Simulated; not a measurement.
# TiRb2Cl6, PBE: a self-consistent calculation at fixed positions

Program: an electronic-structure code (development build), plane waves with its own PAW datasets. The cell is strained, with displaced atoms. It was generated, and needn't be a real material.

## Input

Lengths are in Å, energies in eV and positions fractional. Keys for the starting density, mixing and convergence are left out.

```yaml
crystal:
  lattice:
    - [-0.148301, 5.094459, 5.15538]
    - [4.994309, -0.044608, 5.051687]
    - [5.025886, 5.022344, -0.076186]
  atoms:
    - { symbol: Ti, position: [0.995302, 0.998126, 0.004031] }
    - { symbol: Rb, position: [0.241023, 0.245486, 0.245221] }
    - { symbol: Rb, position: [0.763196, 0.741056, 0.751934] }
    - { symbol: Cl, position: [0.751095, 0.237396, 0.23794] }
    - { symbol: Cl, position: [0.235011, 0.754969, 0.232074] }
    - { symbol: Cl, position: [0.230617, 0.773543, 0.75924] }
    - { symbol: Cl, position: [0.758636, 0.235107, 0.774244] }
    - { symbol: Cl, position: [0.242063, 0.223472, 0.766285] }
    - { symbol: Cl, position: [0.755102, 0.769599, 0.229441] }
kpoints:
  mp_grid: { grid: [3, 3, 3], shift: [0.0, 0.0, 0.0] }
magnetization:
  spin_polarized: false
scf:
  occupations: { method: fermi_dirac }
  lower_state_search: "off"
hamiltonian:
  pseudopotentials: { kind: paw }
  xc: pbe
basis:
  ecutwfc: 420
```

## Result

- Free energy: -15527.6582 eV per cell, -1725.2954 eV per atom (its zero depends on the PAW datasets)
- Energy extrapolated to zero smearing: -15527.6581 eV per cell
- Valence electrons: 72
- k-points at the start of the run: 14
- Spin: not polarised

Electrons near each atom are the smooth valence density's integral over a sphere (radii in Å: Ti 1.40, Rb 1.40, Cl 1.28). The spheres may overlap, only waves up to 11 Å⁻¹ are summed, and the values aren't ionic charges.

| Atom | Electrons |
|---|---|
| Ti 1 | 10.87 |
| Rb 2 | 7.43 |
| Rb 3 | 7.43 |
| Cl 4 | 6.20 |
| Cl 5 | 6.21 |
| Cl 6 | 6.21 |
| Cl 7 | 6.21 |
| Cl 8 | 6.20 |
| Cl 9 | 6.21 |

Long-wave Fourier components of the smooth valence density, as its integral over the cell times exp(-iG·r), in electrons:

| h k l | d, Å | Re | Im |
|---|---|---|---|
| 1 0 0 | 6.016 | 13.2 | 0.35 |
| 0 0 1 | 5.903 | 14.1 | -0.24 |
| 0 1 0 | 5.856 | 13.6 | 0.11 |
| 1 1 1 | 5.787 | 12.8 | 0.26 |
| 1 1 0 | 5.139 | 7.86 | 0.51 |
| 0 1 1 | 5.081 | 7.83 | 0.00 |
| 1 0 1 | 5.080 | 7.92 | 1.08 |
| 1 0 -1 | 3.678 | 9.70 | 0.18 |
| 1 -1 0 | 3.634 | 9.66 | -1.24 |
| 2 1 1 | 3.621 | 9.59 | 0.50 |
| 0 1 -1 | 3.604 | 9.91 | -0.24 |
| 1 1 2 | 3.552 | 9.80 | 0.45 |
| 1 2 1 | 3.551 | 9.72 | 1.03 |
| 2 1 0 | 3.134 | 5.28 | 0.50 |

This state isn't known to be the ground state.
